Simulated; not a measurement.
# F10K4Hg2, LDA: a self-consistent calculation at fixed positions

Program: an electronic-structure code (development build), plane waves with its own PAW datasets. The cell is a known structure type with other elements put in, then strained and with its atoms displaced. It was generated, and needn't be a real material.

## Input

Lengths are in Å, energies in eV and positions fractional. Keys for the starting density, mixing and convergence are left out.

```yaml
crystal:
  lattice:
    - [6.26845, -0.205621, -0.070234]
    - [3.359308, -7.184791, -0.053738]
    - [0.073013, -0.017684, -6.365653]
  atoms:
    - { symbol: F, position: [0.351687, 0.779643, 0.035063] }
    - { symbol: F, position: [0.650456, 0.217386, 0.537527] }
    - { symbol: F, position: [0.112346, 0.230812, 0.993911] }
    - { symbol: F, position: [0.879789, 0.773256, 0.470198] }
    - { symbol: F, position: [0.6809, 0.231216, 0.963422] }
    - { symbol: F, position: [0.328536, 0.76539, 0.446169] }
    - { symbol: F, position: [0.897109, 0.771962, 0.036837] }
    - { symbol: F, position: [0.116094, 0.217277, 0.513651] }
    - { symbol: K, position: [0.576139, 0.866313, 0.735858] }
    - { symbol: K, position: [0.409954, 0.156939, 0.242613] }
    - { symbol: K, position: [0.253375, 0.505321, 0.789857] }
    - { symbol: K, position: [0.731227, 0.507052, 0.249816] }
    - { symbol: Hg, position: [0.902266, 0.188517, 0.735844] }
    - { symbol: Hg, position: [0.070725, 0.83519, 0.246804] }
    - { symbol: F, position: [0.795677, 0.476188, 0.756278] }
    - { symbol: F, position: [0.265723, 0.527528, 0.245959] }
kpoints:
  mp_grid: { grid: [3, 3, 3], shift: [0.5, 0.0, 0.0] }
magnetization:
  spin_polarized: false
scf:
  occupations: { method: fermi_dirac }
  lower_state_search: "off"
hamiltonian:
  pseudopotentials: { kind: paw }
  xc: lda
basis:
  ecutwfc: 420
```

## Result

- Free energy: -40968.4251 eV per cell, -2560.5266 eV per atom (its zero depends on the PAW datasets)
- Energy extrapolated to zero smearing: -40968.2754 eV per cell
- Valence electrons: 146
- k-points at the start of the run: 14
- Spin: not polarised

Electrons near each atom are the smooth valence density's integral over a sphere (radii in Å: F 0.96, K 1.40, Hg 1.40). The spheres may overlap, only waves up to 11 Å⁻¹ are summed, and the values aren't ionic charges.

| Atom | Electrons |
|---|---|
| F 1 | 6.63 |
| F 2 | 6.67 |
| F 3 | 6.61 |
| F 4 | 6.65 |
| F 5 | 6.69 |
| F 6 | 6.67 |
| F 7 | 6.67 |
| F 8 | 6.65 |
| K 9 | 7.85 |
| K 10 | 7.90 |
| K 11 | 7.79 |
| K 12 | 7.79 |
| Hg 13 | 19.00 |
| Hg 14 | 18.95 |
| F 15 | 6.67 |
| F 16 | 6.65 |

Long-wave Fourier components of the smooth valence density, as its integral over the cell times exp(-iG·r), in electrons:

| h k l | d, Å | Re | Im |
|---|---|---|---|
| 0 1 0 | 7.071 | 4.45 | -1.05 |
| 0 0 1 | 6.364 | 1.02 | -2.94 |
| 1 1 0 | 5.864 | 23.0 | 0.24 |
| 1 0 0 | 5.591 | 23.1 | 1.61 |
| 0 1 1 | 4.740 | 26.5 | -0.61 |
| 0 1 -1 | 4.720 | -33.0 | 2.17 |
| 1 1 1 | 4.362 | 20.4 | -1.62 |
| 1 1 -1 | 4.264 | -20.3 | 2.76 |
| 1 0 1 | 4.239 | -24.6 | -2.11 |
| 1 0 -1 | 4.163 | 24.7 | -2.87 |
| 1 2 0 | 3.887 | -14.4 | 0.94 |
| 1 -1 0 | 3.654 | -9.36 | 0.48 |
| 0 2 0 | 3.535 | -41.3 | 0.80 |
| 1 2 1 | 3.344 | 39.6 | 0.03 |

This state isn't known to be the ground state.
